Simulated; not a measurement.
# Nb5Sb4, a composed functional: a self-consistent calculation at fixed positions

Program: an electronic-structure code (development build), plane waves with its own PAW datasets. The cell is a known structure type with other elements put in, at an estimated volume. It was generated, and needn't be a real material.

## Input

Lengths are in Å, energies in eV and positions fractional. Keys for the starting density, mixing and convergence are left out.

```yaml
crystal:
  lattice:
    - [0.0, 0.0, 3.552188]
    - [5.131846, -5.131846, 1.776094]
    - [5.131846, 5.131846, -1.776094]
  atoms:
    - { symbol: Nb, position: [0.0, 0.0, 0.0] }
    - { symbol: Nb, position: [0.31212, 0.05866, 0.6829] }
    - { symbol: Nb, position: [0.37078, 0.3171, 0.05866] }
    - { symbol: Nb, position: [0.68788, 0.94134, 0.3171] }
    - { symbol: Nb, position: [0.62922, 0.6829, 0.94134] }
    - { symbol: Sb, position: [0.05161, 0.24427, 0.34749] }
    - { symbol: Sb, position: [0.29588, 0.65251, 0.24427] }
    - { symbol: Sb, position: [0.94839, 0.75573, 0.65251] }
    - { symbol: Sb, position: [0.70412, 0.34749, 0.75573] }
kpoints:
  mp_grid: { grid: [5, 3, 3], shift: [0.5, 0.5, 0.5] }
magnetization:
  spin_polarized: false
scf:
  occupations: { method: gaussian, width: 0.0429 }
  lower_state_search: "off"
hamiltonian:
  pseudopotentials: { kind: paw }
  xc: { exchange: { rpbe: 0.8, slater: 0.2 }, correlation: lda }
basis:
  ecutwfc: 420
```

## Result

- Free energy: -48894.9602 eV per cell, -5432.7734 eV per atom (its zero depends on the PAW datasets)
- Energy extrapolated to zero smearing: -48894.9567 eV per cell
- Valence electrons: 125
- k-points at the start of the run: 23
- Spin: not polarised

Electrons near each atom are the smooth valence density's integral over a sphere (radii in Å: Nb 1.40, Sb 1.40). The spheres may overlap, only waves up to 11 Å⁻¹ are summed, and the values aren't ionic charges.

| Atom | Electrons |
|---|---|
| Nb 1 | 11.43 |
| Nb 2 | 11.43 |
| Nb 3 | 11.43 |
| Nb 4 | 11.43 |
| Nb 5 | 11.43 |
| Sb 6 | 13.39 |
| Sb 7 | 13.39 |
| Sb 8 | 13.39 |
| Sb 9 | 13.39 |

Long-wave Fourier components of the smooth valence density, as its integral over the cell times exp(-iG·r), in electrons:

| h k l | d, Å | Re | Im |
|---|---|---|---|
| 0 0 1 | 7.258 | 9.03 | 0.00 |
| 0 1 0 | 7.258 | 9.03 | 0.00 |
| 0 1 -1 | 5.132 | -6.36 | 0.00 |
| 0 1 1 | 5.132 | -6.36 | 0.00 |
| 0 0 2 | 3.629 | -17.9 | 0.00 |
| 0 2 0 | 3.629 | -17.9 | 0.00 |
| 1 0 0 | 3.357 | 4.11 | 0.00 |
| 1 0 -1 | 3.357 | 4.12 | 0.00 |
| 1 1 0 | 3.357 | 4.12 | 0.00 |
| 1 1 -1 | 3.357 | 4.13 | 0.00 |
| 0 1 -2 | 3.246 | -1.43 | 0.00 |
| 0 1 2 | 3.246 | 10.3 | 0.00 |
| 0 2 1 | 3.246 | -1.43 | 0.00 |
| 0 2 -1 | 3.246 | 10.3 | 0.00 |

This state isn't known to be the ground state.
